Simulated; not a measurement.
# PrAs, PBE: a self-consistent calculation at fixed positions

Program: an electronic-structure code (development build), plane waves with its own PAW datasets. The cell is a known structure type with other elements put in, then strained and with its atoms displaced. It was generated, and needn't be a real material.

## Input

Lengths are in Å, energies in eV and positions fractional. Keys for the starting density, mixing and convergence are left out.

```yaml
crystal:
  lattice:
    - [-0.009526, 2.921592, 2.956998]
    - [2.920263, 0.001017, 2.946456]
    - [2.930769, 2.921555, -0.00949]
  atoms:
    - { symbol: Pr, position: [0.015262, 0.016133, 0.992633] }
    - { symbol: As, position: [0.518664, 0.433488, 0.513045] }
kpoints:
  mp_grid: { grid: [5, 5, 5], shift: [0.0, 0.5, 0.5] }
magnetization:
  spin_polarized: false
scf:
  occupations: { method: fermi_dirac }
  lower_state_search: "off"
hamiltonian:
  pseudopotentials: { kind: paw }
  xc: pbe
basis:
  ecutwfc: 420
```

## Result

- Free energy: -11792.8537 eV per cell, -5896.4269 eV per atom (its zero depends on the PAW datasets)
- Energy extrapolated to zero smearing: -11792.6388 eV per cell
- Valence electrons: 28
- k-points at the start of the run: 63
- Spin: not polarised

Electrons near each atom are the smooth valence density's integral over a sphere (radii in Å: Pr 1.40, As 1.40). The spheres may overlap, only waves up to 11 Å⁻¹ are summed, and the values aren't ionic charges.

| Atom | Electrons |
|---|---|
| Pr 1 | 10.48 |
| As 2 | 14.29 |

Long-wave Fourier components of the smooth valence density, as its integral over the cell times exp(-iG·r), in electrons:

| h k l | d, Å | Re | Im |
|---|---|---|---|
| 1 0 0 | 3.398 | -4.33 | 0.65 |
| 0 0 1 | 3.398 | -4.35 | 1.20 |
| 1 1 1 | 3.383 | -4.20 | -3.37 |
| 0 1 0 | 3.381 | -3.48 | -5.12 |
| 1 1 0 | 2.956 | 14.9 | 1.92 |
| 0 1 1 | 2.930 | 14.7 | 3.00 |
| 1 0 1 | 2.921 | 15.1 | -2.24 |
| 1 0 -1 | 2.088 | 10.1 | -0.65 |
| 2 1 1 | 2.078 | 9.96 | 0.09 |
| 0 1 -1 | 2.078 | 9.15 | 3.15 |
| 1 2 1 | 2.074 | 8.52 | 3.72 |
| 1 1 2 | 2.069 | 9.93 | 0.73 |
| 1 -1 0 | 2.068 | 8.99 | -3.74 |
| 2 1 0 | 1.783 | -4.59 | -1.59 |

This state isn't known to be the ground state.
